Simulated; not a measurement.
# Au2Bi2As2O10, r2SCAN: a self-consistent calculation at fixed positions

Program: an electronic-structure code (development build), plane waves with its own PAW datasets. The cell is a known structure type with other elements put in, at an estimated volume, with no exact symmetry. It was generated, and needn't be a real material.

## Input

Lengths are in Å, energies in eV and positions fractional. Keys for the starting density, mixing and convergence are left out.

```yaml
crystal:
  lattice:
    - [6.8483297, 0.12319043, -0.09815639]
    - [-2.39789327, 6.48573702, -0.02827451]
    - [-0.60910319, -1.99666638, 5.03373661]
  atoms:
    - { symbol: Au, position: [0.368387, 0.745158, 0.834918] }
    - { symbol: Au, position: [0.642646, 0.248269, 0.161598] }
    - { symbol: Bi, position: [0.224506, 0.968837, 0.401046] }
    - { symbol: Bi, position: [0.764229, 0.04992, 0.591229] }
    - { symbol: As, position: [0.187389, 0.399505, 0.165194] }
    - { symbol: As, position: [0.821026, 0.59776, 0.822305] }
    - { symbol: O, position: [0.500839, 0.051422, 0.776975] }
    - { symbol: O, position: [0.493748, 0.943392, 0.224459] }
    - { symbol: O, position: [0.219847, 0.627914, 0.409336] }
    - { symbol: O, position: [0.777312, 0.371127, 0.584304] }
    - { symbol: O, position: [0.242832, 0.420962, 0.852763] }
    - { symbol: O, position: [0.769398, 0.578846, 0.123638] }
    - { symbol: O, position: [0.914412, 0.207389, 0.103442] }
    - { symbol: O, position: [0.074474, 0.779487, 0.894539] }
    - { symbol: O, position: [0.339627, 0.280538, 0.256634] }
    - { symbol: O, position: [0.638952, 0.730611, 0.733046] }
kpoints:
  mp_grid: { grid: [3, 3, 4], shift: [0.5, 0.5, 0.5] }
magnetization:
  spin_polarized: false
scf:
  occupations: { method: fermi_dirac }
  lower_state_search: "off"
hamiltonian:
  pseudopotentials: { kind: paw }
  xc: r2scan
basis:
  ecutwfc: 500
```

## Result

- Free energy: -66548.4135 eV per cell, -4159.2758 eV per atom (its zero depends on the PAW datasets)
- Energy extrapolated to zero smearing: -66548.3043 eV per cell
- Valence electrons: 158
- k-points at the start of the run: 18
- Spin: not polarised

Electrons near each atom are the smooth valence density's integral over a sphere (radii in Å: Au 1.40, Bi 1.40, As 1.40, O 0.95). The spheres may overlap, only waves up to 11 Å⁻¹ are summed, and the values aren't ionic charges.

| Atom | Electrons |
|---|---|
| Au 1 | 18.14 |
| Au 2 | 18.13 |
| Bi 3 | 12.55 |
| Bi 4 | 12.66 |
| As 5 | 16.38 |
| As 6 | 16.48 |
| O 7 | 5.73 |
| O 8 | 5.73 |
| O 9 | 5.86 |
| O 10 | 5.96 |
| O 11 | 5.63 |
| O 12 | 5.68 |
| O 13 | 5.73 |
| O 14 | 5.80 |
| O 15 | 5.84 |
| O 16 | 5.69 |

Long-wave Fourier components of the smooth valence density, as its integral over the cell times exp(-iG·r), in electrons:

| h k l | d, Å | Re | Im |
|---|---|---|---|
| 1 0 0 | 6.245 | -13.0 | 0.30 |
| 0 1 0 | 6.049 | -4.31 | -1.26 |
| 1 -1 0 | 5.575 | -30.6 | 1.71 |
| 0 0 1 | 5.005 | 16.9 | 0.50 |
| 0 1 -1 | 4.856 | 18.0 | 2.08 |
| 1 0 -1 | 4.521 | 12.1 | 1.11 |
| 1 -1 1 | 3.957 | -8.03 | -0.40 |
| 1 1 -1 | 3.721 | -20.2 | 1.50 |
| 1 1 0 | 3.682 | -0.63 | 0.17 |
| 1 -1 -1 | 3.529 | 5.12 | 0.87 |
| 1 0 1 | 3.488 | -14.9 | -1.26 |
| 2 -1 0 | 3.365 | 35.0 | -7.80 |
| 0 1 1 | 3.295 | -52.9 | -1.22 |
| 1 -2 0 | 3.272 | -16.9 | -0.23 |

This state isn't known to be the ground state.
